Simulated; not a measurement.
# C10, r2SCAN: a self-consistent calculation at fixed positions

Program: an electronic-structure code (development build), plane waves with its own PAW datasets. The cell is a slab in vacuum. It was generated, and needn't be a real material.

## Input

Lengths are in Å, energies in eV and positions fractional. Keys for the starting density, mixing and convergence are left out.

```yaml
crystal:
  lattice:
    - [4.259581, 0.0, 0.0]
    - [0.956988, 6.739634, 0.0]
    - [0.0, 0.0, 19.83977021]
  atoms:
    - { symbol: C, position: [0.690503, 0.556947, 0.47603213] }
    - { symbol: C, position: [0.517056, 0.839847, 0.49077281] }
    - { symbol: C, position: [0.834213, 0.272676, 0.57156762] }
    - { symbol: C, position: [0.002308, 0.988363, 0.56225844] }
    - { symbol: C, position: [0.225174, 0.23818, 0.42843238] }
    - { symbol: C, position: [0.664992, 0.720199, 0.45372979] }
    - { symbol: C, position: [0.343208, 0.234388, 0.48141137] }
    - { symbol: C, position: [0.961897, 0.201543, 0.4339523] }
    - { symbol: C, position: [0.157618, 0.597446, 0.56638049] }
    - { symbol: C, position: [0.93434, 0.76168, 0.44642778] }
kpoints:
  mp_grid: { grid: [4, 3, 1], shift: [0.5, 0.0, 0.0] }
magnetization:
  spin_polarized: false
scf:
  occupations: { method: methfessel_paxton, width: 0.1177 }
  lower_state_search: "off"
hamiltonian:
  pseudopotentials: { kind: paw }
  xc: r2scan
efield:
  axis: 3
  dipole_correction: true
basis:
  ecutwfc: 500
```

## Result

- Free energy: -2469.7794 eV per cell, -246.9779 eV per atom (its zero depends on the PAW datasets)
- Energy extrapolated to zero smearing: -2469.7811 eV per cell
- Valence electrons: 40
- k-points at the start of the run: 6
- Spin: not polarised

Electrons near each atom are the smooth valence density's integral over a sphere (radii in Å: C 1.06). The spheres may overlap, only waves up to 11 Å⁻¹ are summed, and the values aren't ionic charges.

| Atom | Electrons |
|---|---|
| C 1 | 4.16 |
| C 2 | 4.06 |
| C 3 | 2.91 |
| C 4 | 2.94 |
| C 5 | 5.28 |
| C 6 | 6.05 |
| C 7 | 4.14 |
| C 8 | 4.12 |
| C 9 | 2.79 |
| C 10 | 4.04 |

Long-wave Fourier components of the smooth valence density, as its integral over the cell times exp(-iG·r), in electrons:

| h k l | d, Å | Re | Im |
|---|---|---|---|
| 0 0 1 | 19.840 | -37.2 | -2.18 |
| 0 0 2 | 9.920 | 29.6 | 4.21 |
| 0 1 0 | 6.740 | 0.06 | -0.47 |
| 0 0 3 | 6.613 | -19.3 | -5.92 |
| 0 1 1 | 6.381 | -0.21 | -0.13 |
| 0 1 -1 | 6.381 | 0.20 | 0.16 |
| 0 1 2 | 5.575 | 0.10 | 1.32 |
| 0 1 -2 | 5.575 | -0.36 | 1.00 |
| 0 0 4 | 4.960 | 8.67 | 7.15 |
| 0 1 3 | 4.720 | 0.35 | -2.56 |
| 0 1 -3 | 4.720 | 0.27 | -2.61 |
| 1 0 0 | 4.217 | 4.62 | 2.13 |
| 1 0 1 | 4.125 | -3.59 | -1.15 |
| 1 0 -1 | 4.125 | -3.86 | -3.07 |

This state isn't known to be the ground state.
